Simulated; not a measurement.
# La2PdO4, r2SCAN with spin-orbit coupling: a self-consistent calculation at fixed positions

Program: an electronic-structure code (development build), plane waves with its own PAW datasets. The cell is strained, with displaced atoms. It was generated, and needn't be a real material.

## Input

Lengths are in Å, energies in eV and positions fractional. Keys for the starting density, mixing and convergence are left out.

```yaml
crystal:
  lattice:
    - [0.029581, 3.959415, 0.040281]
    - [4.059047, 0.029581, -0.007196]
    - [2.055512, 1.931817, -6.213417]
  atoms:
    - { symbol: La, position: [0.385457, 0.369328, 0.276842] }
    - { symbol: La, position: [0.654986, 0.638796, 0.713927] }
    - { symbol: Pd, position: [0.028525, 0.002101, 0.984846], spin: 1, spin_axis: [0.30123, 0.2831, -0.91056] }
    - { symbol: O, position: [0.529969, 0.993422, 0.00712] }
    - { symbol: O, position: [0.975527, 0.50607, 0.991902] }
    - { symbol: O, position: [0.747963, 0.216547, 0.510733] }
    - { symbol: O, position: [0.227645, 0.722664, 0.510282] }
kpoints:
  mp_grid: { grid: [5, 5, 3], shift: [0.5, 0.5, 0.0] }
magnetization:
  noncollinear: true
  spin_orbit: true
scf:
  occupations: { method: fermi_dirac }
hamiltonian:
  pseudopotentials: { kind: paw_fr }
  xc: r2scan
basis:
  ecutwfc: 500
```

## Result

- Free energy: -21762.6926 eV per cell, -3108.9561 eV per atom (its zero depends on the PAW datasets)
- Energy extrapolated to zero smearing: -21762.6593 eV per cell
- Valence electrons: 64
- k-points at the start of the run: 75
- Spin: spinor wavefunctions, with every site's spin moment under 0.01 μB

Electrons near each atom are the smooth valence density's integral over a sphere (radii in Å: La 1.40, Pd 1.40, O 0.95). The spheres may overlap, only waves up to 11 Å⁻¹ are summed, and the values aren't ionic charges.

| Atom | Electrons |
|---|---|
| La 1 | 8.21 |
| La 2 | 8.33 |
| Pd 3 | 17.69 |
| O 4 | 5.76 |
| O 5 | 5.74 |
| O 6 | 5.71 |
| O 7 | 5.72 |

Long-wave Fourier components of the smooth valence density, as the integral over the cell of the density times exp(-iG·r), in electrons:

| h k l | d, Å | Re | Im |
|---|---|---|---|
| 0 0 1 | 6.229 | 12.4 | 2.27 |
| 0 1 1 | 3.863 | 6.37 | 0.95 |
| 0 1 0 | 3.855 | 6.13 | 0.47 |
| 1 0 0 | 3.795 | 6.50 | 0.33 |
| 1 0 1 | 3.751 | 5.97 | 1.72 |
| 0 0 2 | 3.115 | 22.1 | 0.57 |
| 0 1 2 | 2.908 | 18.1 | 1.71 |
| 0 1 -1 | 2.897 | 17.5 | -0.81 |
| 1 0 -1 | 2.895 | 16.7 | -3.03 |
| 1 1 1 | 2.855 | 1.16 | -3.70 |
| 1 0 2 | 2.837 | 18.2 | 1.94 |
| 1 -1 0 | 2.813 | 0.90 | -1.42 |
| 1 1 0 | 2.607 | 9.28 | 0.41 |
| 1 1 2 | 2.584 | 8.82 | 1.33 |

This state isn't known to be the ground state.
